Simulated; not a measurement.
# Na4Zr2S6, r2SCAN: a self-consistent calculation at fixed positions

Program: an electronic-structure code (development build), plane waves with its own PAW datasets. The cell is a known structure type with other elements put in, at an estimated volume. It was generated, and needn't be a real material.

## Input

Lengths are in Å, energies in eV and positions fractional. Keys for the starting density, mixing and convergence are left out.

```yaml
crystal:
  lattice:
    - [6.683664, 0.0, 0.0]
    - [3.341832, -5.795726, 0.0]
    - [2.258335, 0.0, -6.63003]
  atoms:
    - { symbol: Na, position: [0.0, 0.0, 0.0] }
    - { symbol: Na, position: [0.1571, 0.6858, 0.5] }
    - { symbol: Na, position: [0.8429, 0.3142, 0.5] }
    - { symbol: Zr, position: [0.66845, 0.6631, 0.0] }
    - { symbol: Zr, position: [0.33155, 0.3369, 0.0] }
    - { symbol: Na, position: [0.5, 0.0, 0.5] }
    - { symbol: S, position: [0.92427, 0.6392, 0.22441] }
    - { symbol: S, position: [0.43653, 0.6392, 0.77559] }
    - { symbol: S, position: [0.07573, 0.3608, 0.77559] }
    - { symbol: S, position: [0.56347, 0.3608, 0.22441] }
    - { symbol: S, position: [0.28513, 0.0, 0.22275] }
    - { symbol: S, position: [0.71487, 0.0, 0.77725] }
kpoints:
  mp_grid: { grid: [3, 3, 3], shift: [0.0, 0.5, 0.5] }
magnetization:
  spin_polarized: false
scf:
  occupations: { method: fermi_dirac }
  lower_state_search: "off"
hamiltonian:
  pseudopotentials: { kind: paw }
  xc: r2scan
basis:
  ecutwfc: 500
```

## Result

- Free energy: -19800.0044 eV per cell, -1650.0004 eV per atom (its zero depends on the PAW datasets)
- Energy extrapolated to zero smearing: -19800.0043 eV per cell
- Valence electrons: 96
- k-points at the start of the run: 10
- Spin: not polarised

Electrons near each atom are the smooth valence density's integral over a sphere (radii in Å: Na 1.40, Zr 1.40, S 1.32). The spheres may overlap, only waves up to 11 Å⁻¹ are summed, and the values aren't ionic charges.

| Atom | Electrons |
|---|---|
| Na 1 | 8.33 |
| Na 2 | 8.26 |
| Na 3 | 8.26 |
| Zr 4 | 9.82 |
| Zr 5 | 9.82 |
| Na 6 | 8.27 |
| S 7 | 5.42 |
| S 8 | 5.42 |
| S 9 | 5.42 |
| S 10 | 5.42 |
| S 11 | 5.42 |
| S 12 | 5.42 |

Long-wave Fourier components of the smooth valence density, as its integral over the cell times exp(-iG·r), in electrons:

| h k l | d, Å | Re | Im |
|---|---|---|---|
| 0 0 1 | 6.630 | 8.58 | 0.00 |
| 0 1 0 | 5.796 | -2.83 | 0.00 |
| 1 0 0 | 5.553 | -2.72 | 0.00 |
| 1 1 0 | 5.553 | -2.72 | 0.00 |
| 1 0 1 | 5.013 | -3.13 | 0.00 |
| 1 1 1 | 5.013 | -3.13 | 0.00 |
| 0 1 1 | 4.364 | -2.69 | 0.00 |
| 0 1 -1 | 4.364 | -2.69 | 0.00 |
| 1 0 -1 | 3.765 | 0.12 | 0.00 |
| 1 1 -1 | 3.765 | 0.12 | 0.00 |
| 0 0 2 | 3.315 | 22.7 | 0.00 |
| 2 1 1 | 3.298 | -2.34 | 0.00 |
| 1 2 0 | 3.297 | -1.74 | 0.00 |
| 1 -1 0 | 3.297 | -1.74 | 0.00 |

This state isn't known to be the ground state.
